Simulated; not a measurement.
# Cu2Ga2Se4, r2SCAN +U: a self-consistent calculation at fixed positions

Program: an electronic-structure code (development build), plane waves with its own PAW datasets. The cell matches entry 1563485 of the Crystallography Open Database, at 0.974 times its volume per atom.

## Input

Lengths are in Å, energies in eV and positions fractional. Keys for the starting density, mixing and convergence are left out.

```yaml
crystal:
  lattice:
    - [0.0, 5.570259, 0.0]
    - [5.570259, 0.0, 0.0]
    - [2.78513, 2.78513, -5.465082]
  atoms:
    - { symbol: Cu, position: [0.0, 0.0, 0.0] }
    - { symbol: Cu, position: [0.75, 0.25, 0.5] }
    - { symbol: Ga, position: [0.5, 0.5, 0.0] }
    - { symbol: Ga, position: [0.25, 0.75, 0.5] }
    - { symbol: Se, position: [0.375, 0.37562, 0.75] }
    - { symbol: Se, position: [0.62438, 0.125, 0.25] }
    - { symbol: Se, position: [0.875, 0.87438, 0.75] }
    - { symbol: Se, position: [0.12562, 0.625, 0.25] }
kpoints:
  mp_grid: { grid: [4, 4, 4], shift: [0.0, 0.0, 0.0] }
magnetization:
  spin_polarized: true
  magnetic_field: 131.15
scf:
  occupations: { method: tetrahedron }
hamiltonian:
  pseudopotentials: { kind: paw }
  xc: r2scan
  hubbard:
    projectors: all-electron-ortho-atomic
    sites: [{ species: Cu, l: d, u_eff: 1.33 }]
basis:
  ecutwfc: 500
```

## Result

- Free energy: -42759.8623 eV per cell, -5344.9828 eV per atom (its zero depends on the PAW datasets)
- Valence electrons: 128
- k-points at the start of the run: 13
- Spin: collinear, with every site's spin moment under 0.01 μB

Electrons near each atom are the smooth valence density's integral over a sphere (radii in Å: Cu 1.40, Ga 1.40, Se 1.40). The spheres may overlap, only waves up to 11 Å⁻¹ are summed, and the values aren't ionic charges.

| Atom | Electrons |
|---|---|
| Cu 1 | 18.65 |
| Cu 2 | 18.65 |
| Ga 3 | 12.18 |
| Ga 4 | 12.18 |
| Se 5 | 15.21 |
| Se 6 | 15.21 |
| Se 7 | 15.21 |
| Se 8 | 15.21 |

Long-wave Fourier components of the smooth valence density, as its integral over the cell times exp(-iG·r), in electrons:

| h k l | d, Å | Re | Im |
|---|---|---|---|
| 0 1 1 | 4.963 | 5.98 | 5.98 |
| 1 0 1 | 4.963 | 5.98 | -5.98 |
| 0 1 0 | 4.963 | 5.98 | -5.98 |
| 1 0 0 | 4.963 | 5.98 | 5.98 |
| 1 1 2 | 3.195 | 48.7 | -45.4 |
| 1 -1 1 | 3.195 | 48.7 | 45.4 |
| 1 -1 -1 | 3.195 | 48.7 | -45.4 |
| 1 1 0 | 3.195 | 48.7 | 45.4 |
| 0 1 2 | 3.049 | 5.74 | -5.74 |
| 1 0 2 | 3.049 | 5.74 | 5.74 |
| 0 1 -1 | 3.049 | 5.74 | 5.74 |
| 1 0 -1 | 3.049 | 5.74 | -5.74 |
| 0 2 1 | 2.785 | 4.14 | 0.00 |
| 2 0 1 | 2.785 | 4.14 | 0.00 |

This state isn't known to be the ground state.
